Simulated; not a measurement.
# O3LaV, a composed functional: a self-consistent calculation at fixed positions

Program: an electronic-structure code (development build), plane waves with its own PAW datasets. The cell matches entry 4124856 of the Crystallography Open Database, at 0.982 times its volume per atom.

## Input

Lengths are in Å, energies in eV and positions fractional. Keys for the starting density, mixing and convergence are left out.

```yaml
crystal:
  lattice:
    - [3.886872, 0.0, 0.0]
    - [0.0, 3.886872, 0.0]
    - [0.0, 0.0, 3.886872]
  atoms:
    - { symbol: O, position: [0.5, 0.5, 0.0] }
    - { symbol: O, position: [0.0, 0.5, 0.5] }
    - { symbol: O, position: [0.5, 0.0, 0.5] }
    - { symbol: La, position: [0.0, 0.0, 0.0] }
    - { symbol: V, position: [0.5, 0.5, 0.5], spin: 2.0 }
kpoints:
  mp_grid: { grid: [5, 5, 5], shift: [0, 0, 0] }
magnetization:
  spin_polarized: true
scf:
  occupations: { method: methfessel_paxton, width: 0.0692 }
hamiltonian:
  pseudopotentials: { kind: paw }
  xc: { exchange: pbe, correlation: pbe, exx: { coeff: 0.435 } }
basis:
  ecutwfc: 420
```

## Result

- Free energy: -10877.6228 eV per cell, -2175.5246 eV per atom (its zero depends on the PAW datasets)
- Energy extrapolated to zero smearing: -10877.6228 eV per cell
- Valence electrons: 42
- k-points at the start of the run: 10
- Spin: collinear
- Total spin moment of the cell: about 2.0 μB

Electrons near each atom are the smooth valence density's integral over a sphere (radii in Å: O 0.95, La 1.40, V 1.40). The spheres may overlap, only waves up to 11 Å⁻¹ are summed, and the values aren't ionic charges. The spin moments are the program's own, from other spheres that don't overlap.

| Atom | Electrons | Spin moment, μB |
|---|---|---|
| O 1 | 5.84 | 0.03 |
| O 2 | 5.84 | 0.03 |
| O 3 | 5.84 | 0.03 |
| La 4 | 7.98 | 0.01 |
| V 5 | 13.38 | 1.50 |

Long-wave Fourier components of the smooth valence density, as the integral over the cell of the density times exp(-iG·r), in electrons:

| h k l | d, Å | Re | Im |
|---|---|---|---|
| 0 0 1 | 3.887 | -9.16 | 0.00 |
| 0 1 0 | 3.887 | -9.16 | 0.00 |
| 1 0 0 | 3.887 | -9.16 | 0.00 |
| 0 1 1 | 2.748 | 6.83 | 0.00 |
| 0 1 -1 | 2.748 | 6.72 | 0.00 |
| 1 0 1 | 2.748 | 6.72 | 0.00 |
| 1 0 -1 | 2.748 | 6.83 | 0.00 |
| 1 1 0 | 2.748 | 6.72 | 0.00 |
| 1 -1 0 | 2.748 | 6.83 | 0.00 |
| 1 1 1 | 2.244 | 6.33 | 0.00 |
| 1 1 -1 | 2.244 | 6.33 | 0.00 |
| 1 -1 1 | 2.244 | 6.33 | 0.00 |
| 1 -1 -1 | 2.244 | 6.23 | 0.00 |
| 0 0 2 | 1.943 | 15.5 | 0.00 |

This state isn't known to be the ground state. A hybrid can settle in a wrong state on a partly filled d or f shell, so these values are doubtful.
